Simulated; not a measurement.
# SnSe2, a composed functional: a self-consistent calculation at fixed positions

Program: an electronic-structure code (development build), plane waves with its own PAW datasets. The cell matches entry 1548806 of the Crystallography Open Database, at 0.997 times its volume per atom.

## Input

Lengths are in Å, energies in eV and positions fractional. Keys for the starting density, mixing and convergence are left out.

```yaml
crystal:
  lattice:
    - [3.80360237, 0.0, 0.0]
    - [-1.90180119, 3.29401757, 0.0]
    - [0.0, 0.0, 6.12253096]
  atoms:
    - { symbol: Sn, position: [0.0, 0.0, 0.0] }
    - { symbol: Se, position: [0.3333, 0.6667, 0.249] }
    - { symbol: Se, position: [0.6667, 0.3333, 0.751] }
kpoints:
  mp_grid: { grid: [6, 6, 3], shift: [0.0, 0.0, 0.5] }
magnetization:
  spin_polarized: false
scf:
  occupations: { method: gaussian, width: 0.2893 }
  lower_state_search: "off"
hamiltonian:
  pseudopotentials: { kind: paw }
  xc: { exchange: { rpw86: 0.31, slater: 0.69 }, correlation: pbesol }
basis:
  ecutwfc: 420
```

## Result

- Free energy: -16711.4949 eV per cell, -5570.4983 eV per atom (its zero depends on the PAW datasets)
- Energy extrapolated to zero smearing: -16711.4930 eV per cell
- Valence electrons: 46
- k-points at the start of the run: 34
- Spin: not polarised

Electrons near each atom are the smooth valence density's integral over a sphere (radii in Å: Sn 1.40, Se 1.40). The spheres may overlap, only waves up to 11 Å⁻¹ are summed, and the values aren't ionic charges.

| Atom | Electrons |
|---|---|
| Sn 1 | 12.31 |
| Se 2 | 15.03 |
| Se 3 | 15.03 |

Long-wave Fourier components of the smooth valence density, as its integral over the cell times exp(-iG·r), in electrons:

| h k l | d, Å | Re | Im |
|---|---|---|---|
| 0 0 1 | 6.122 | 12.0 | 0.00 |
| 0 1 0 | 3.294 | -2.79 | 0.00 |
| 1 0 0 | 3.294 | -2.79 | 0.00 |
| 1 -1 0 | 3.294 | -2.80 | 0.00 |
| 0 0 2 | 3.061 | -13.7 | 0.00 |
| 0 1 1 | 2.901 | 26.2 | 0.00 |
| 0 1 -1 | 2.901 | -10.7 | 0.00 |
| 1 0 1 | 2.901 | -10.7 | 0.00 |
| 1 0 -1 | 2.901 | 26.2 | 0.00 |
| 1 -1 1 | 2.901 | 26.2 | 0.00 |
| 1 -1 -1 | 2.901 | -10.7 | 0.00 |
| 0 1 2 | 2.242 | 15.0 | 0.00 |
| 0 1 -2 | 2.242 | 14.4 | 0.00 |
| 1 0 2 | 2.242 | 14.4 | 0.00 |

This state isn't known to be the ground state.
